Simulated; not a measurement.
# P6Cs2LiTb, PBE: a self-consistent calculation at fixed positions

Program: an electronic-structure code (development build), plane waves with its own PAW datasets. The cell is a known structure type with other elements put in, at an estimated volume. It was generated, and needn't be a real material.

## Input

Lengths are in Å, energies in eV and positions fractional. Keys for the starting density, mixing and convergence are left out.

```yaml
crystal:
  lattice:
    - [0.0, 5.02306653, 5.02306653]
    - [5.02306653, 0.0, 5.02306653]
    - [5.02306653, 5.02306653, 0.0]
  atoms:
    - { symbol: P, position: [0.75, 0.25, 0.25] }
    - { symbol: P, position: [0.25, 0.75, 0.25] }
    - { symbol: P, position: [0.25, 0.75, 0.75] }
    - { symbol: P, position: [0.75, 0.25, 0.75] }
    - { symbol: P, position: [0.25, 0.25, 0.75] }
    - { symbol: P, position: [0.75, 0.75, 0.25] }
    - { symbol: Cs, position: [0.25, 0.25, 0.25] }
    - { symbol: Cs, position: [0.75, 0.75, 0.75] }
    - { symbol: Li, position: [0.5, 0.5, 0.5] }
    - { symbol: Tb, position: [0.0, 0.0, 0.0] }
kpoints:
  mp_grid: { grid: [3, 3, 3], shift: [0.0, 0.0, 0.0] }
magnetization:
  spin_polarized: true
scf:
  occupations: { method: cold, width: 0.265 }
hamiltonian:
  pseudopotentials: { kind: paw }
  xc: pbe
basis:
  ecutwfc: 420
```

## Result

- Free energy: -26020.1654 eV per cell, -2602.0165 eV per atom (its zero depends on the PAW datasets)
- Energy extrapolated to zero smearing: -26020.1809 eV per cell
- Valence electrons: 70
- k-points at the start of the run: 14 (the crystal's symmetry wasn't imposed)
- Spin: collinear
- Total spin moment of the cell: about 4.7 μB

Electrons near each atom are the smooth valence density's integral over a sphere (radii in Å: P 1.39, Cs 1.40, Li 1.40, Tb 1.40). The spheres may overlap, only waves up to 11 Å⁻¹ are summed, and the values aren't ionic charges. The spin moments are the program's own, from other spheres that don't overlap.

| Atom | Electrons | Spin moment, μB |
|---|---|---|
| P 1 | 4.13 | -0.13 |
| P 2 | 4.13 | -0.13 |
| P 3 | 4.13 | -0.13 |
| P 4 | 4.13 | -0.13 |
| P 5 | 4.13 | -0.13 |
| P 6 | 4.13 | -0.13 |
| Cs 7 | 6.73 | -0.01 |
| Cs 8 | 6.73 | -0.01 |
| Li 9 | 3.07 | -0.02 |
| Tb 10 | 17.35 | 5.95 |

Long-wave Fourier components of the smooth valence density, as its integral over the cell times exp(-iG·r), in electrons:

| h k l | d, Å | Re | Im |
|---|---|---|---|
| 0 0 1 | 5.800 | 13.7 | 0.00 |
| 0 1 0 | 5.800 | 13.7 | 0.00 |
| 1 0 0 | 5.800 | 13.7 | 0.00 |
| 1 1 1 | 5.800 | 13.7 | 0.00 |
| 0 1 1 | 5.023 | 13.0 | 0.00 |
| 1 0 1 | 5.023 | 13.0 | 0.00 |
| 1 1 0 | 5.023 | 13.0 | 0.00 |
| 1 2 1 | 3.552 | 18.4 | 0.00 |
| 2 1 1 | 3.552 | 18.4 | 0.00 |
| 0 1 -1 | 3.552 | 18.4 | 0.00 |
| 1 0 -1 | 3.552 | 18.4 | 0.00 |
| 1 1 2 | 3.552 | 18.4 | 0.00 |
| 1 -1 0 | 3.552 | 18.4 | 0.00 |
| 0 1 2 | 3.029 | 9.65 | 0.00 |

This state isn't known to be the ground state. An open f shell has many self-consistent states, and a run often ends in a higher one.
